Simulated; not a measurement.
# Zn17O18, PBEsol: a self-consistent calculation at fixed positions

Program: an electronic-structure code (development build), plane waves with its own PAW datasets. The cell is a crystal's, with a point defect. It was generated, and needn't be a real material.

## Input

Lengths are in Å, energies in eV and positions fractional. Keys for the starting density, mixing and convergence are left out.

```yaml
crystal:
  lattice:
    - [9.71030133, 0.0, 0.0]
    - [-4.85515067, 8.40936763, 0.0]
    - [0.0, 0.0, 5.22737888]
  atoms:
    - { symbol: Zn, position: [0.111111111, 0.222222222, 0.0] }
    - { symbol: Zn, position: [0.111111111, 0.555555556, 0.0] }
    - { symbol: Zn, position: [0.444444444, 0.888888889, 0.0] }
    - { symbol: Zn, position: [0.444444444, 0.222222222, 0.0] }
    - { symbol: Zn, position: [0.444444444, 0.555555556, 0.0] }
    - { symbol: Zn, position: [0.777777778, 0.888888889, 0.0] }
    - { symbol: Zn, position: [0.777777778, 0.222222222, 0.0] }
    - { symbol: Zn, position: [0.777777778, 0.555555556, 0.0] }
    - { symbol: Zn, position: [0.222222222, 0.777777778, 0.5] }
    - { symbol: Zn, position: [0.222222222, 0.111111111, 0.5] }
    - { symbol: Zn, position: [0.222222222, 0.444444444, 0.5] }
    - { symbol: Zn, position: [0.555555556, 0.777777778, 0.5] }
    - { symbol: Zn, position: [0.555555556, 0.111111111, 0.5] }
    - { symbol: Zn, position: [0.555555556, 0.444444444, 0.5] }
    - { symbol: Zn, position: [0.888888889, 0.777777778, 0.5] }
    - { symbol: Zn, position: [0.888888889, 0.111111111, 0.5] }
    - { symbol: Zn, position: [0.888888889, 0.444444444, 0.5] }
    - { symbol: O, position: [0.111111111, 0.888888889, 0.379], spin: 0.25 }
    - { symbol: O, position: [0.111111111, 0.222222222, 0.379] }
    - { symbol: O, position: [0.111111111, 0.555555556, 0.379] }
    - { symbol: O, position: [0.444444444, 0.888888889, 0.379] }
    - { symbol: O, position: [0.444444444, 0.222222222, 0.379] }
    - { symbol: O, position: [0.444444444, 0.555555556, 0.379] }
    - { symbol: O, position: [0.777777778, 0.888888889, 0.379] }
    - { symbol: O, position: [0.777777778, 0.222222222, 0.379] }
    - { symbol: O, position: [0.777777778, 0.555555556, 0.379] }
    - { symbol: O, position: [0.222222222, 0.777777778, 0.879], spin: 0.25 }
    - { symbol: O, position: [0.222222222, 0.111111111, 0.879], spin: 0.25 }
    - { symbol: O, position: [0.222222222, 0.444444444, 0.879] }
    - { symbol: O, position: [0.555555556, 0.777777778, 0.879] }
    - { symbol: O, position: [0.555555556, 0.111111111, 0.879] }
    - { symbol: O, position: [0.555555556, 0.444444444, 0.879] }
    - { symbol: O, position: [0.888888889, 0.777777778, 0.879], spin: 0.25 }
    - { symbol: O, position: [0.888888889, 0.111111111, 0.879] }
    - { symbol: O, position: [0.888888889, 0.444444444, 0.879] }
kpoints:
  mp_grid: { grid: [2, 2, 4], shift: [0.0, 0.0, 0.0] }
magnetization:
  spin_polarized: true
scf:
  occupations: { method: fermi_dirac }
hamiltonian:
  pseudopotentials: { kind: paw }
  xc: pbesol
basis:
  ecutwfc: 420
total_charge: -1
```

## Result

- Free energy: -65864.9509 eV per cell, -1881.8557 eV per atom (its zero depends on the PAW datasets)
- Energy extrapolated to zero smearing: -65864.8504 eV per cell
- Valence electrons: 313
- k-points at the start of the run: 6
- Spin: collinear

Electrons near each atom are the smooth valence density's integral over a sphere (radii in Å: Zn 1.40, O 0.95). The spheres may overlap, only waves up to 11 Å⁻¹ are summed, and the values aren't ionic charges. The spin moments are the program's own, from other spheres that don't overlap.

| Atom | Electrons | Spin moment, μB |
|---|---|---|
| Zn 1 | 11.87 | 0.00 |
| Zn 2 | 11.87 | 0.00 |
| Zn 3 | 11.87 | 0.00 |
| Zn 4 | 11.87 | 0.00 |
| Zn 5 | 11.87 | 0.00 |
| Zn 6 | 11.87 | 0.00 |
| Zn 7 | 11.89 | 0.00 |
| Zn 8 | 11.87 | 0.00 |
| Zn 9 | 11.85 | 0.01 |
| Zn 10 | 11.85 | 0.01 |
| Zn 11 | 11.89 | 0.00 |
| Zn 12 | 11.89 | 0.00 |
| Zn 13 | 11.88 | 0.00 |
| Zn 14 | 11.89 | 0.00 |
| Zn 15 | 11.85 | 0.01 |
| Zn 16 | 11.88 | 0.00 |
| Zn 17 | 11.88 | 0.00 |
| O 18 | 5.58 | 0.20 |
| O 19 | 5.71 | 0.00 |
| O 20 | 5.71 | 0.00 |
| O 21 | 5.71 | 0.00 |
| O 22 | 5.71 | 0.00 |
| O 23 | 5.71 | 0.00 |
| O 24 | 5.71 | 0.00 |
| O 25 | 5.71 | 0.00 |
| O 26 | 5.71 | 0.00 |
| O 27 | 5.60 | 0.07 |
| O 28 | 5.60 | 0.07 |
| O 29 | 5.70 | 0.01 |
| O 30 | 5.70 | 0.01 |
| O 31 | 5.71 | 0.00 |
| O 32 | 5.70 | 0.01 |
| O 33 | 5.60 | 0.07 |
| O 34 | 5.71 | 0.00 |
| O 35 | 5.71 | 0.00 |

Long-wave Fourier components of the smooth valence density, as its integral over the cell times exp(-iG·r), in electrons:

| h k l | d, Å | Re | Im |
|---|---|---|---|
| 1 0 0 | 8.409 | -8.50 | 7.12 |
| 0 1 0 | 8.409 | -8.50 | -7.12 |
| 1 -1 0 | 8.409 | -1.91 | 10.9 |
| 0 0 1 | 5.227 | -10.1 | 0.12 |
| 2 -1 0 | 4.855 | 5.03 | 8.70 |
| 1 1 0 | 4.855 | -10.1 | 0.00 |
| 1 -2 0 | 4.855 | 5.03 | 8.70 |
| 0 1 1 | 4.440 | -7.51 | -6.24 |
| 0 1 -1 | 4.440 | -7.43 | -6.27 |
| 1 0 1 | 4.440 | -7.43 | 6.27 |
| 1 0 -1 | 4.440 | -7.51 | 6.24 |
| 1 -1 1 | 4.440 | -1.65 | 9.63 |
| 1 -1 -1 | 4.440 | -1.72 | 9.58 |
| 2 0 0 | 4.205 | -1.77 | 9.44 |

This state isn't known to be the ground state.
